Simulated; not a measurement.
# Sr2InTaO6, r2SCAN: a self-consistent calculation at fixed positions

Program: an electronic-structure code (development build), plane waves with its own PAW datasets. The cell is a slab in vacuum. It was generated, and needn't be a real material.

## Input

Lengths are in Å, energies in eV and positions fractional. Keys for the starting density, mixing and convergence are left out.

```yaml
crystal:
  lattice:
    - [5.981281, 0.0, 0.0]
    - [0.033308, -8.088337, 0.0]
    - [0.0, 0.0, 18.85909719]
  atoms:
    - { symbol: Sr, position: [0.865452, 0.891282, 0.54492547] }
    - { symbol: Sr, position: [0.879874, 0.383881, 0.54146535] }
    - { symbol: In, position: [0.382477, 0.617178, 0.54928914] }
    - { symbol: Ta, position: [0.346046, 0.113813, 0.54354037] }
    - { symbol: O, position: [0.58347, 0.114107, 0.46932223] }
    - { symbol: O, position: [0.613857, 0.637659, 0.45071087] }
    - { symbol: O, position: [0.141803, 0.094342, 0.46019246] }
    - { symbol: O, position: [0.370795, 0.395862, 0.54014354] }
    - { symbol: O, position: [0.120872, 0.651285, 0.4678559] }
    - { symbol: O, position: [0.436795, 0.890553, 0.54557477] }
kpoints:
  mp_grid: { grid: [3, 3, 1], shift: [0.0, 0.5, 0.0] }
magnetization:
  spin_polarized: false
scf:
  occupations: { method: fermi_dirac }
  lower_state_search: "off"
hamiltonian:
  pseudopotentials: { kind: paw }
  xc: r2scan
efield:
  axis: 3
  dipole_correction: true
basis:
  ecutwfc: 500
```

## Result

- Free energy: -26071.2759 eV per cell, -2607.1276 eV per atom (its zero depends on the PAW datasets)
- Energy extrapolated to zero smearing: -26071.1667 eV per cell
- Valence electrons: 82
- k-points at the start of the run: 5
- Spin: not polarised

Electrons near each atom are the smooth valence density's integral over a sphere (radii in Å: Sr 1.40, In 1.40, Ta 1.40, O 0.95). The spheres may overlap, only waves up to 11 Å⁻¹ are summed, and the values aren't ionic charges.

| Atom | Electrons |
|---|---|
| Sr 1 | 7.94 |
| Sr 2 | 7.89 |
| In 3 | 11.88 |
| Ta 4 | 11.44 |
| O 5 | 5.49 |
| O 6 | 5.29 |
| O 7 | 5.47 |
| O 8 | 5.72 |
| O 9 | 5.38 |
| O 10 | 5.70 |

Long-wave Fourier components of the smooth valence density, as the integral over the cell of the density times exp(-iG·r), in electrons:

| h k l | d, Å | Re | Im |
|---|---|---|---|
| 0 0 1 | 18.859 | -77.8 | 9.63 |
| 0 0 2 | 9.430 | 66.1 | -17.1 |
| 0 1 0 | 8.088 | 2.15 | 2.43 |
| 0 1 1 | 7.434 | -1.82 | -2.33 |
| 0 1 -1 | 7.434 | -2.38 | -2.01 |
| 0 0 3 | 6.286 | -49.7 | 21.2 |
| 0 1 2 | 6.139 | 1.53 | 1.87 |
| 0 1 -2 | 6.139 | 2.47 | 0.99 |
| 1 0 0 | 5.981 | -14.1 | -13.2 |
| 1 0 1 | 5.701 | 16.5 | 9.47 |
| 1 0 -1 | 5.701 | 10.2 | 15.7 |
| 1 0 2 | 5.051 | -16.9 | -4.95 |
| 1 0 -2 | 5.051 | -5.43 | -16.7 |
| 0 1 3 | 4.963 | -1.32 | -1.12 |

This state isn't known to be the ground state.
